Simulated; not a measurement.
# Sn4S4Ni6, PBEsol: a self-consistent calculation at fixed positions

Program: an electronic-structure code (development build), plane waves with its own PAW datasets. The cell is a slab in vacuum. It was generated, and needn't be a real material.

## Input

Lengths are in Å, energies in eV and positions fractional. Keys for the starting density, mixing and convergence are left out.

```yaml
crystal:
  lattice:
    - [5.396322, 0.0, 0.0]
    - [2.653067, -4.68167, 0.0]
    - [0.0, 0.0, 25.03052595]
  atoms:
    - { symbol: Sn, position: [0.619311, 0.636631, 0.3929116] }
    - { symbol: Sn, position: [0.878698, 0.012631, 0.57048473] }
    - { symbol: S, position: [0.257667, 0.25472, 0.33958535] }
    - { symbol: S, position: [0.566499, 0.60712, 0.51017625] }
    - { symbol: S, position: [0.977785, 0.989247, 0.44042914] }
    - { symbol: S, position: [0.332614, 0.329614, 0.61580998] }
    - { symbol: Ni, position: [0.759053, 0.798003, 0.46931011] }
    - { symbol: Ni, position: [0.160981, 0.090569, 0.66041465] }
    - { symbol: Ni, position: [0.626762, 0.11732, 0.39450044] }
    - { symbol: Ni, position: [0.938521, 0.46428, 0.56663048] }
    - { symbol: Ni, position: [0.148291, 0.641225, 0.38707379] }
    - { symbol: Ni, position: [0.373875, 0.960026, 0.55878425] }
    - { symbol: Sn, position: [0.255495, 0.30805, 0.4683233] }
    - { symbol: Sn, position: [0.625842, 0.638725, 0.65590654] }
kpoints:
  mp_grid: { grid: [4, 4, 1], shift: [0.5, 0.5, 0.0] }
magnetization:
  spin_polarized: false
scf:
  occupations: { method: gaussian, width: 0.2212 }
  lower_state_search: "off"
hamiltonian:
  pseudopotentials: { kind: paw }
  xc: pbesol
efield:
  axis: 3
  dipole_correction: true
basis:
  ecutwfc: 420
```

## Result

- Free energy: -62169.6434 eV per cell, -4440.6888 eV per atom (its zero depends on the PAW datasets)
- Energy extrapolated to zero smearing: -62169.5248 eV per cell
- Valence electrons: 188
- k-points at the start of the run: 8
- Spin: not polarised

Electrons near each atom are the smooth valence density's integral over a sphere (radii in Å: Sn 1.40, S 1.32, Ni 1.38). The spheres may overlap, only waves up to 11 Å⁻¹ are summed, and the values aren't ionic charges.

| Atom | Electrons |
|---|---|
| Sn 1 | 12.28 |
| Sn 2 | 12.20 |
| S 3 | 5.25 |
| S 4 | 5.72 |
| S 5 | 5.87 |
| S 6 | 5.37 |
| Ni 7 | 18.51 |
| Ni 8 | 17.48 |
| Ni 9 | 18.21 |
| Ni 10 | 17.87 |
| Ni 11 | 18.02 |
| Ni 12 | 17.98 |
| Sn 13 | 12.27 |
| Sn 14 | 12.15 |

Long-wave Fourier components of the smooth valence density, as its integral over the cell times exp(-iG·r), in electrons:

| h k l | d, Å | Re | Im |
|---|---|---|---|
| 0 0 1 | 25.030 | -152 | 5.96 |
| 0 0 2 | 12.515 | 67.4 | -1.64 |
| 0 0 3 | 8.344 | 11.0 | -9.66 |
| 0 0 4 | 6.258 | -45.6 | 13.3 |
| 0 0 5 | 5.006 | 37.7 | 0.38 |
| 1 0 0 | 4.695 | 1.17 | 1.59 |
| 0 1 0 | 4.682 | 11.4 | 9.04 |
| 1 1 0 | 4.656 | -36.0 | -11.3 |
| 1 0 1 | 4.614 | 5.08 | 2.63 |
| 1 0 -1 | 4.614 | -8.10 | -14.4 |
| 0 1 1 | 4.602 | -2.30 | 0.02 |
| 0 1 -1 | 4.602 | -16.1 | -19.7 |
| 1 1 1 | 4.577 | 73.8 | 2.21 |
| 1 1 -1 | 4.577 | -8.82 | 6.10 |

This state isn't known to be the ground state.
